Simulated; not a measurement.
# LaBFe2Ru2, r2SCAN: a self-consistent calculation at fixed positions

Program: an electronic-structure code (development build), plane waves with its own PAW datasets. The cell is a known structure type with other elements put in, then strained and with its atoms displaced. It was generated, and needn't be a real material.

## Input

Lengths are in Å, energies in eV and positions fractional. Keys for the starting density, mixing and convergence are left out.

```yaml
crystal:
  lattice:
    - [4.288554, -0.011541, 0.051499]
    - [-0.011541, 4.186057, -0.019698]
    - [0.069244, -0.026485, 5.746107]
  atoms:
    - { symbol: La, position: [0.016177, 0.001309, 0.503559] }
    - { symbol: B, position: [0.996718, 0.991428, 0.002825] }
    - { symbol: Fe, position: [0.508283, 0.513161, 0.260314] }
    - { symbol: Fe, position: [0.501888, 0.497809, 0.745243] }
    - { symbol: Ru, position: [0.001641, 0.493598, 0.995618] }
    - { symbol: Ru, position: [0.505088, 0.998298, 0.001922] }
kpoints:
  mp_grid: { grid: [4, 4, 3], shift: [0.0, 0.5, 0.0] }
magnetization:
  spin_polarized: false
scf:
  occupations: { method: gaussian, width: 0.227 }
  lower_state_search: "off"
hamiltonian:
  pseudopotentials: { kind: paw }
  xc: r2scan
basis:
  ecutwfc: 500
```

## Result

- Free energy: -27171.1994 eV per cell, -4528.5332 eV per atom (its zero depends on the PAW datasets)
- Energy extrapolated to zero smearing: -27171.0256 eV per cell
- Valence electrons: 78
- k-points at the start of the run: 24
- Spin: not polarised

Electrons near each atom are the smooth valence density's integral over a sphere (radii in Å: La 1.40, B 1.15, Fe 1.40, Ru 1.40). The spheres may overlap, only waves up to 11 Å⁻¹ are summed, and the values aren't ionic charges.

| Atom | Electrons |
|---|---|
| La 1 | 8.13 |
| B 2 | 3.09 |
| Fe 3 | 15.56 |
| Fe 4 | 15.60 |
| Ru 5 | 15.32 |
| Ru 6 | 15.28 |

Long-wave Fourier components of the smooth valence density, as its integral over the cell times exp(-iG·r), in electrons:

| h k l | d, Å | Re | Im |
|---|---|---|---|
| 0 0 1 | 5.745 | 20.6 | 0.38 |
| 1 0 0 | 4.288 | -18.4 | 0.52 |
| 0 1 0 | 4.186 | -18.4 | 0.61 |
| 1 0 1 | 3.476 | -1.54 | 1.22 |
| 0 1 -1 | 3.398 | -3.16 | 0.16 |
| 1 0 -1 | 3.397 | -2.45 | 0.25 |
| 0 1 1 | 3.368 | -0.73 | -0.65 |
| 1 -1 0 | 3.003 | 8.91 | 0.56 |
| 1 1 0 | 2.987 | 8.77 | -1.92 |
| 0 0 2 | 2.872 | 1.09 | 0.85 |
| 1 -1 1 | 2.687 | -19.7 | 1.00 |
| 1 1 1 | 2.662 | -21.5 | 0.48 |
| 1 1 -1 | 2.639 | -18.5 | 0.41 |
| 1 -1 -1 | 2.636 | -20.5 | 1.09 |

This state isn't known to be the ground state.
